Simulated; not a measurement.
# Ga2Pb4Cd, r2SCAN: a self-consistent calculation at fixed positions

Program: an electronic-structure code (development build), plane waves with its own PAW datasets. The cell is a known structure type with other elements put in, then strained and with its atoms displaced. It was generated, and needn't be a real material.

## Input

Lengths are in Å, energies in eV and positions fractional. Keys for the starting density, mixing and convergence are left out.

```yaml
crystal:
  lattice:
    - [0.04426, 5.828904, -0.014353]
    - [5.576213, 0.04426, -0.115285]
    - [2.921752, 2.950465, -5.101859]
  atoms:
    - { symbol: Ga, position: [0.709825, 0.231759, 0.540498] }
    - { symbol: Pb, position: [0.365504, 0.448451, 0.694614] }
    - { symbol: Pb, position: [0.516329, 0.066516, 0.343491] }
    - { symbol: Pb, position: [0.902779, 0.84931, 0.709627] }
    - { symbol: Pb, position: [0.164508, 0.681562, 0.243811] }
    - { symbol: Ga, position: [0.487684, 0.490138, 0.026056] }
    - { symbol: Cd, position: [0.950019, 0.014538, 0.022475] }
kpoints:
  mp_grid: { grid: [4, 4, 4], shift: [0.5, 0.5, 0.0] }
magnetization:
  spin_polarized: false
scf:
  occupations: { method: cold, width: 0.1293 }
  lower_state_search: "off"
hamiltonian:
  pseudopotentials: { kind: paw }
  xc: r2scan
basis:
  ecutwfc: 500
```

## Result

- Free energy: -63525.9830 eV per cell, -9075.1404 eV per atom (its zero depends on the PAW datasets)
- Energy extrapolated to zero smearing: -63525.9843 eV per cell
- Valence electrons: 102
- k-points at the start of the run: 32
- Spin: not polarised

Electrons near each atom are the smooth valence density's integral over a sphere (radii in Å: Ga 1.40, Pb 1.40, Cd 1.40). The spheres may overlap, only waves up to 11 Å⁻¹ are summed, and the values aren't ionic charges.

| Atom | Electrons |
|---|---|
| Ga 1 | 12.44 |
| Pb 2 | 12.29 |
| Pb 3 | 12.39 |
| Pb 4 | 12.32 |
| Pb 5 | 12.28 |
| Ga 6 | 12.59 |
| Cd 7 | 19.13 |

Long-wave Fourier components of the smooth valence density, as its integral over the cell times exp(-iG·r), in electrons:

| h k l | d, Å | Re | Im |
|---|---|---|---|
| 1 0 1 | 5.054 | 5.26 | -1.75 |
| 1 0 0 | 5.034 | -1.28 | 5.09 |
| 0 0 1 | 5.034 | 5.04 | -0.57 |
| 0 1 1 | 4.966 | 4.14 | 2.78 |
| 0 1 0 | 4.789 | 8.39 | -2.60 |
| 1 1 1 | 4.059 | 13.6 | -2.76 |
| 1 -1 0 | 3.997 | 13.3 | 2.54 |
| 1 1 2 | 3.214 | 33.7 | -33.6 |
| 1 -1 -1 | 3.173 | 33.5 | -14.7 |
| 1 1 0 | 3.108 | 32.0 | 32.8 |
| 1 -1 1 | 3.089 | 27.2 | 28.8 |
| 0 1 2 | 2.930 | 6.86 | -10.9 |
| 2 0 1 | 2.914 | 3.87 | 3.80 |
| 1 0 2 | 2.914 | 1.68 | 11.0 |

This state isn't known to be the ground state.
